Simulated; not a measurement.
# CsHgN3O6, a composed functional: a self-consistent calculation at fixed positions

Program: an electronic-structure code (development build), plane waves with its own PAW datasets. The cell matches entry 1010350 of the Crystallography Open Database, at 0.974 times its volume per atom.

## Input

Lengths are in Å, energies in eV and positions fractional. Keys for the starting density, mixing and convergence are left out.

```yaml
crystal:
  lattice:
    - [5.426791, 0.0, 0.0]
    - [0.0, 5.426791, 0.0]
    - [0.0, 0.0, 5.426791]
  atoms:
    - { symbol: Cs, position: [0.0, 0.0, 0.0] }
    - { symbol: Hg, position: [0.5, 0.5, 0.5] }
    - { symbol: "N", position: [0.0, 0.5, 0.5] }
    - { symbol: "N", position: [0.5, 0.0, 0.5] }
    - { symbol: "N", position: [0.5, 0.5, 0.0] }
    - { symbol: O, position: [0.0, 0.24, 0.5] }
    - { symbol: O, position: [0.0, 0.76, 0.5] }
    - { symbol: O, position: [0.5, 0.0, 0.24] }
    - { symbol: O, position: [0.5, 0.0, 0.76] }
    - { symbol: O, position: [0.24, 0.5, 0.0] }
    - { symbol: O, position: [0.76, 0.5, 0.0] }
kpoints:
  mp_grid: { grid: [4, 4, 4], shift: [0.0, 0.0, 0.0] }
magnetization:
  spin_polarized: false
scf:
  occupations: { method: fermi_dirac, width: 0.0218 }
  lower_state_search: "off"
hamiltonian:
  pseudopotentials: { kind: paw }
  xc: { exchange: r2scan, correlation: pbesol }
basis:
  ecutwfc: 500
```

## Result

- Free energy: -24088.2059 eV per cell, -2189.8369 eV per atom (its zero depends on the PAW datasets)
- Energy extrapolated to zero smearing: -24088.1945 eV per cell
- Valence electrons: 80
- k-points at the start of the run: 11
- Spin: not polarised

Electrons near each atom are the smooth valence density's integral over a sphere (radii in Å: Cs 1.40, Hg 1.40, N 1.02, O 0.95). The spheres may overlap, only waves up to 11 Å⁻¹ are summed, and the values aren't ionic charges.

| Atom | Electrons |
|---|---|
| Cs 1 | 6.73 |
| Hg 2 | 18.45 |
| N 3 | 5.02 |
| N 4 | 5.02 |
| N 5 | 5.02 |
| O 6 | 5.57 |
| O 7 | 5.57 |
| O 8 | 5.57 |
| O 9 | 5.57 |
| O 10 | 5.57 |
| O 11 | 5.57 |

Long-wave Fourier components of the smooth valence density, as its integral over the cell times exp(-iG·r), in electrons:

| h k l | d, Å | Re | Im |
|---|---|---|---|
| 0 0 1 | 5.427 | -14.4 | 0.00 |
| 0 1 0 | 5.427 | -14.4 | 0.00 |
| 1 0 0 | 5.427 | -14.4 | 0.00 |
| 0 1 1 | 3.837 | 5.81 | 0.00 |
| 0 1 -1 | 3.837 | 5.81 | 0.00 |
| 1 0 1 | 3.837 | 5.81 | 0.00 |
| 1 0 -1 | 3.837 | 5.81 | 0.00 |
| 1 1 0 | 3.837 | 5.81 | 0.00 |
| 1 -1 0 | 3.837 | 5.81 | 0.00 |
| 1 1 1 | 3.133 | -1.84 | 0.00 |
| 1 1 -1 | 3.133 | -1.84 | 0.00 |
| 1 -1 1 | 3.133 | -1.84 | 0.00 |
| 1 -1 -1 | 3.133 | -1.84 | 0.00 |
| 0 0 2 | 2.713 | 30.0 | 0.00 |

This state isn't known to be the ground state.
